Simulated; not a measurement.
# ThTe, a composed functional: a self-consistent calculation at fixed positions

Program: an electronic-structure code (development build), plane waves with its own PAW datasets. The cell is a known structure type with other elements put in, then strained and with its atoms displaced. It was generated, and needn't be a real material.

## Input

Lengths are in Å, energies in eV and positions fractional. Keys for the starting density, mixing and convergence are left out.

```yaml
crystal:
  lattice:
    - [-0.000144, 3.094142, 3.095536]
    - [3.095802, -0.000155, 3.095547]
    - [3.094691, 3.093042, 0.000956]
  atoms:
    - { symbol: Th, position: [0.014774, 0.995645, 0.022502] }
    - { symbol: Te, position: [0.522609, 0.452374, 0.539266] }
kpoints:
  mp_grid: { grid: [5, 5, 5], shift: [0.0, 0.0, 0.0] }
magnetization:
  spin_polarized: false
scf:
  occupations: { method: fermi_dirac }
  lower_state_search: "off"
hamiltonian:
  pseudopotentials: { kind: paw }
  xc:
    exchange: { pbe: { weight: 1.0, kappa: 0.898, mu: 0.2396 } }
    correlation: pbesol
basis:
  ecutwfc: 420
```

## Result

- Free energy: -20306.7479 eV per cell, -10153.3740 eV per atom (its zero depends on the PAW datasets)
- Energy extrapolated to zero smearing: -20306.7136 eV per cell
- Valence electrons: 28
- k-points at the start of the run: 63
- Spin: not polarised

Electrons near each atom are the smooth valence density's integral over a sphere (radii in Å: Th 1.40, Te 1.40). The spheres may overlap, only waves up to 11 Å⁻¹ are summed, and the values aren't ionic charges.

| Atom | Electrons |
|---|---|
| Th 1 | 8.65 |
| Te 2 | 14.42 |

Long-wave Fourier components of the smooth valence density, as its integral over the cell times exp(-iG·r), in electrons:

| h k l | d, Å | Re | Im |
|---|---|---|---|
| 0 1 0 | 3.574 | -5.11 | -3.07 |
| 1 0 0 | 3.574 | -5.52 | 1.05 |
| 1 1 1 | 3.574 | -5.67 | -0.12 |
| 0 0 1 | 3.572 | -5.32 | 1.92 |
| 0 1 1 | 3.095 | 13.6 | 0.04 |
| 1 1 0 | 3.095 | 13.6 | 1.23 |
| 1 0 1 | 3.094 | 12.8 | -4.58 |
| 1 2 1 | 2.189 | 8.16 | 1.13 |
| 1 -1 0 | 2.189 | 7.67 | -3.07 |
| 2 1 1 | 2.188 | 8.07 | -2.01 |
| 1 0 -1 | 2.188 | 8.28 | 0.78 |
| 0 1 -1 | 2.188 | 7.32 | 3.77 |
| 1 1 2 | 2.188 | 7.84 | -2.76 |
| 0 2 1 | 1.867 | -4.35 | -1.94 |

This state isn't known to be the ground state.
